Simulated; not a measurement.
# Cr4S8Cd2, PBE: a self-consistent calculation at fixed positions

Program: an electronic-structure code (development build), plane waves with its own PAW datasets. The cell is strained, with displaced atoms. It was generated, and needn't be a real material.

## Input

Lengths are in Å, energies in eV and positions fractional. Keys for the starting density, mixing and convergence are left out.

```yaml
crystal:
  lattice:
    - [0.045128, 5.202772, 5.148083]
    - [5.229442, 0.047287, 5.145923]
    - [5.212398, 5.183569, 0.064331]
  atoms:
    - { symbol: Cr, position: [0.595771, 0.608101, 0.631276] }
    - { symbol: Cr, position: [0.13923, 0.644903, 0.617804] }
    - { symbol: Cr, position: [0.634805, 0.646042, 0.084256] }
    - { symbol: Cr, position: [0.530873, 0.133474, 0.670213] }
    - { symbol: S, position: [0.438005, 0.385925, 0.327052] }
    - { symbol: S, position: [0.368313, 0.88023, 0.828038] }
    - { symbol: S, position: [0.356453, 0.410072, 0.805846] }
    - { symbol: S, position: [0.877346, 0.356799, 0.873401] }
    - { symbol: S, position: [0.809825, 0.402112, 0.432884] }
    - { symbol: S, position: [0.85902, 0.894859, 0.772408] }
    - { symbol: S, position: [0.349631, 0.910825, 0.354281] }
    - { symbol: S, position: [0.809531, 0.896566, 0.439584] }
    - { symbol: Cd, position: [0.009698, 0.004203, 0.995537] }
    - { symbol: Cd, position: [0.261623, 0.243219, 0.253808] }
kpoints:
  mp_grid: { grid: [3, 3, 3], shift: [0.0, 0.5, 0.0] }
magnetization:
  spin_polarized: false
scf:
  occupations: { method: fermi_dirac }
  lower_state_search: "off"
hamiltonian:
  pseudopotentials: { kind: paw }
  xc: pbe
basis:
  ecutwfc: 420
```

## Result

- Free energy: -37234.5798 eV per cell, -2659.6128 eV per atom (its zero depends on the PAW datasets)
- Energy extrapolated to zero smearing: -37234.2416 eV per cell
- Valence electrons: 144
- k-points at the start of the run: 14
- Spin: not polarised

Electrons near each atom are the smooth valence density's integral over a sphere (radii in Å: Cr 1.40, S 1.32, Cd 1.40). The spheres may overlap, only waves up to 11 Å⁻¹ are summed, and the values aren't ionic charges.

| Atom | Electrons |
|---|---|
| Cr 1 | 13.49 |
| Cr 2 | 13.51 |
| Cr 3 | 12.99 |
| Cr 4 | 13.65 |
| S 5 | 5.38 |
| S 6 | 5.64 |
| S 7 | 5.69 |
| S 8 | 5.50 |
| S 9 | 5.37 |
| S 10 | 5.43 |
| S 11 | 5.75 |
| S 12 | 5.26 |
| Cd 13 | 19.22 |
| Cd 14 | 19.22 |

Long-wave Fourier components of the smooth valence density, as its integral over the cell times exp(-iG·r), in electrons:

| h k l | d, Å | Re | Im |
|---|---|---|---|
| 1 1 1 | 6.019 | -1.46 | -2.97 |
| 1 0 0 | 5.950 | -9.72 | -6.52 |
| 0 1 0 | 5.946 | 2.62 | -0.60 |
| 0 0 1 | 5.920 | -1.69 | 9.99 |
| 0 1 1 | 5.198 | -1.08 | -1.78 |
| 1 0 1 | 5.169 | 3.85 | 1.10 |
| 1 1 0 | 5.114 | 0.12 | -2.77 |
| 1 1 2 | 3.675 | 33.5 | -11.8 |
| 1 2 1 | 3.668 | 30.5 | -12.7 |
| 2 1 1 | 3.659 | 28.7 | 3.42 |
| 1 -1 0 | 3.656 | 31.7 | -7.87 |
| 1 0 -1 | 3.624 | 27.4 | 5.96 |
| 0 1 -1 | 3.612 | 30.1 | -0.54 |
| 1 2 2 | 3.147 | 30.4 | -19.5 |

This state isn't known to be the ground state.
